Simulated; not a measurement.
# C2, B3LYP: a self-consistent calculation at fixed positions

Program: an electronic-structure code (development build), plane waves with its own PAW datasets. The system is an isolated atom, molecule or cluster in a periodic box.

## Input

Lengths are in Å, energies in eV and positions fractional. Keys for the starting density, mixing and convergence are left out.

```yaml
crystal:
  lattice:
    - [12.095598, 0.0, 0.0]
    - [0.0, 12.095598, 0.0]
    - [0.0, 0.0, 12.095598]
  atoms:
    - { symbol: C, position: [0.5, 0.5, 0.442464785], spin: 2.0 }
    - { symbol: C, position: [0.5, 0.5, 0.557535215], spin: 2.0 }
kpoints:
  mp_grid: { grid: [1, 1, 1], shift: [0, 0, 0] }
magnetization:
  spin_polarized: true
scf:
  occupations: { method: gaussian, width: 0.0994 }
hamiltonian:
  pseudopotentials: { kind: paw }
  xc: b3lyp
basis:
  ecutwfc: 420
```

## Result

- Free energy: -495.5617 eV per cell, -247.7809 eV per atom (its zero depends on the PAW datasets)
- Valence electrons: 8
- Spin: collinear
- Total spin moment of the cell: about 2.0 μB

Electrons near each atom are the smooth valence density's integral over a sphere (radii in Å: C 1.06). The spheres may overlap, only waves up to 11 Å⁻¹ are summed, and the values aren't ionic charges. The spin moments are the program's own, from other spheres that don't overlap.

| Atom | Electrons | Spin moment, μB |
|---|---|---|
| C 1 | 3.54 | 0.36 |
| C 2 | 3.54 | 0.36 |

Long-wave Fourier components of the smooth valence density, as its integral over the cell times exp(-iG·r), in electrons:

| h k l | d, Å | Re | Im |
|---|---|---|---|
| 0 0 1 | 12.096 | -7.17 | 0.00 |
| 0 1 0 | 12.096 | -7.70 | 0.00 |
| 1 0 0 | 12.096 | -7.65 | 0.00 |
| 0 1 1 | 8.553 | 6.91 | 0.00 |
| 0 1 -1 | 8.553 | 6.91 | 0.00 |
| 1 0 1 | 8.553 | 6.87 | 0.00 |
| 1 0 -1 | 8.553 | 6.87 | 0.00 |
| 1 1 0 | 8.553 | 7.39 | 0.00 |
| 1 -1 0 | 8.553 | 7.36 | 0.00 |
| 1 1 1 | 6.983 | -6.64 | 0.00 |
| 1 1 -1 | 6.983 | -6.64 | 0.00 |
| 1 -1 1 | 6.983 | -6.61 | 0.00 |
| 1 -1 -1 | 6.983 | -6.61 | 0.00 |
| 0 0 2 | 6.048 | 5.10 | 0.00 |

This state isn't known to be the ground state.
